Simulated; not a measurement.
# Pb4Cr2O10, PBE: a self-consistent calculation at fixed positions

Program: an electronic-structure code (development build), plane waves with its own PAW datasets. The cell matches entry 9000199 of the Crystallography Open Database, at 1.015 times its volume per atom.

## Input

Lengths are in Å, energies in eV and positions fractional. Keys for the starting density, mixing and convergence are left out.

```yaml
crystal:
  lattice:
    - [0.0, 5.703122, 0.0]
    - [7.03519, -2.851561, 0.0]
    - [3.056109, 0.0, -6.488685]
  atoms:
    - { symbol: Pb, position: [0.4794, 0.9588, 0.7672] }
    - { symbol: Pb, position: [0.5206, 0.0412, 0.2328] }
    - { symbol: Pb, position: [0.8569, 0.7138, 0.613] }
    - { symbol: Pb, position: [0.1431, 0.2862, 0.387] }
    - { symbol: Cr, position: [0.1693, 0.3386, 0.8407] }
    - { symbol: Cr, position: [0.8307, 0.6614, 0.1593] }
    - { symbol: O, position: [0.093, 0.186, 0.1016] }
    - { symbol: O, position: [0.907, 0.814, 0.8984] }
    - { symbol: O, position: [0.2989, 0.5978, 0.7995] }
    - { symbol: O, position: [0.7011, 0.4022, 0.2005] }
    - { symbol: O, position: [0.3793, 0.2896, 0.7338] }
    - { symbol: O, position: [0.0897, 0.7104, 0.2662] }
    - { symbol: O, position: [0.6207, 0.7104, 0.2662] }
    - { symbol: O, position: [0.9103, 0.2896, 0.7338] }
    - { symbol: O, position: [0.7413, 0.0, 0.5] }
    - { symbol: O, position: [0.2587, 0.0, 0.5] }
kpoints:
  mp_grid: { grid: [4, 3, 3], shift: [0.0, 0.0, 0.0] }
magnetization:
  spin_polarized: false
scf:
  occupations: { method: fermi_dirac }
  lower_state_search: "off"
hamiltonian:
  pseudopotentials: { kind: paw }
  xc: pbe
basis:
  ecutwfc: 420
```

## Result

- Free energy: -60055.7674 eV per cell, -3753.4855 eV per atom (its zero depends on the PAW datasets)
- Energy extrapolated to zero smearing: -60055.7670 eV per cell
- Valence electrons: 144
- k-points at the start of the run: 19
- Spin: not polarised

Electrons near each atom are the smooth valence density's integral over a sphere (radii in Å: Pb 1.40, Cr 1.40, O 0.95). The spheres may overlap, only waves up to 11 Å⁻¹ are summed, and the values aren't ionic charges.

| Atom | Electrons |
|---|---|
| Pb 1 | 11.89 |
| Pb 2 | 11.89 |
| Pb 3 | 11.84 |
| Pb 4 | 11.84 |
| Cr 5 | 16.31 |
| Cr 6 | 16.31 |
| O 7 | 5.63 |
| O 8 | 5.63 |
| O 9 | 5.62 |
| O 10 | 5.62 |
| O 11 | 5.66 |
| O 12 | 5.66 |
| O 13 | 5.66 |
| O 14 | 5.66 |
| O 15 | 5.65 |
| O 16 | 5.65 |

Long-wave Fourier components of the smooth valence density, as its integral over the cell times exp(-iG·r), in electrons:

| h k l | d, Å | Re | Im |
|---|---|---|---|
| 0 0 1 | 6.489 | -3.01 | 0.00 |
| 0 1 0 | 6.365 | 5.32 | 0.00 |
| 0 1 1 | 5.997 | -4.27 | 0.00 |
| 1 0 0 | 5.205 | 9.90 | 0.00 |
| 1 -1 0 | 5.205 | 9.90 | 0.00 |
| 1 0 1 | 4.457 | 17.2 | 0.00 |
| 1 -1 -1 | 4.457 | 17.2 | 0.00 |
| 0 1 -1 | 3.805 | -16.8 | 0.00 |
| 1 0 -1 | 3.753 | -14.6 | 0.00 |
| 1 -1 1 | 3.753 | -14.6 | 0.00 |
| 0 1 2 | 3.571 | 25.5 | 0.00 |
| 1 1 1 | 3.556 | -8.82 | 0.00 |
| 1 -2 -1 | 3.556 | -8.82 | 0.00 |
| 0 2 1 | 3.509 | -27.4 | 0.00 |

This state isn't known to be the ground state.
